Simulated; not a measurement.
# CoO3Bi, PBEsol +U with spin-orbit coupling: a self-consistent calculation at fixed positions

Program: an electronic-structure code (development build), plane waves with its own PAW datasets. The cell is a known structure type with other elements put in, at an estimated volume, with no exact symmetry. It was generated, and needn't be a real material.

## Input

Lengths are in Å, energies in eV and positions fractional. Keys for the starting density, mixing and convergence are left out.

```yaml
crystal:
  lattice:
    - [3.91513215, 0.0, 0.0]
    - [0.0, 3.91513215, 0.0]
    - [0.0, 0.0, 3.91513215]
  atoms:
    - { symbol: Co, position: [0.994818777, 0.000665565, 0.995040888] }
    - { symbol: O, position: [0.503653943, 0.001227986, 0.001342779] }
    - { symbol: O, position: [0.00470415, 0.492734246, 0.007720461] }
    - { symbol: O, position: [1.0059e-05, 0.992207091, 0.495211405] }
    - { symbol: Bi, position: [0.498018899, 0.502533722, 0.502095749] }
kpoints:
  mp_grid: { grid: [5, 5, 5], shift: [0.5, 0.5, 0.5] }
magnetization:
  noncollinear: true
  spin_orbit: true
scf:
  occupations: { method: gaussian, width: 0.0465 }
hamiltonian:
  pseudopotentials: { kind: paw_fr }
  xc: pbesol
  hubbard:
    projectors: all-electron-ortho-atomic
    sites: [{ species: Co, l: d, u: 7.25, j: 0.84 }]
basis:
  ecutwfc: 420
```

## Result

- Free energy: -19051.8113 eV per cell, -3810.3623 eV per atom (its zero depends on the PAW datasets)
- Energy extrapolated to zero smearing: -19051.8113 eV per cell
- Valence electrons: 50
- k-points at the start of the run: 63
- Spin: spinor wavefunctions, with every site's spin moment under 0.01 μB

Electrons near each atom are the smooth valence density's integral over a sphere (radii in Å: Co 1.39, O 0.95, Bi 1.40). The spheres may overlap, only waves up to 11 Å⁻¹ are summed, and the values aren't ionic charges.

| Atom | Electrons |
|---|---|
| Co 1 | 17.36 |
| O 2 | 5.58 |
| O 3 | 5.58 |
| O 4 | 5.58 |
| Bi 5 | 12.39 |

Eigenvalues of the Hubbard occupation matrices (spin and orbital together):

- Co 1 3d: 0.32 0.32 0.32 0.32 0.99 0.99 1.00 1.00 1.00 1.00

Long-wave Fourier components of the smooth valence density, as its integral over the cell times exp(-iG·r), in electrons:

| h k l | d, Å | Re | Im |
|---|---|---|---|
| 0 0 1 | 3.915 | 9.09 | 0.12 |
| 0 1 0 | 3.915 | 9.10 | 0.07 |
| 1 0 0 | 3.915 | 9.09 | 0.30 |
| 0 1 1 | 2.768 | 14.8 | -0.28 |
| 0 1 -1 | 2.768 | 14.8 | -0.92 |
| 1 0 1 | 2.768 | 14.8 | 0.43 |
| 1 0 -1 | 2.768 | 14.8 | 0.47 |
| 1 1 0 | 2.768 | 14.8 | 0.58 |
| 1 -1 0 | 2.768 | 14.8 | 0.82 |
| 1 1 1 | 2.260 | -5.41 | 0.70 |
| 1 1 -1 | 2.260 | -5.40 | -0.30 |
| 1 -1 1 | 2.260 | -5.40 | 1.23 |
| 1 -1 -1 | 2.260 | -5.39 | 0.24 |
| 0 0 2 | 1.958 | 22.1 | 0.32 |

A later search on this cell and these settings reached a state 150 meV per atom lower, so the state above isn't the ground state.
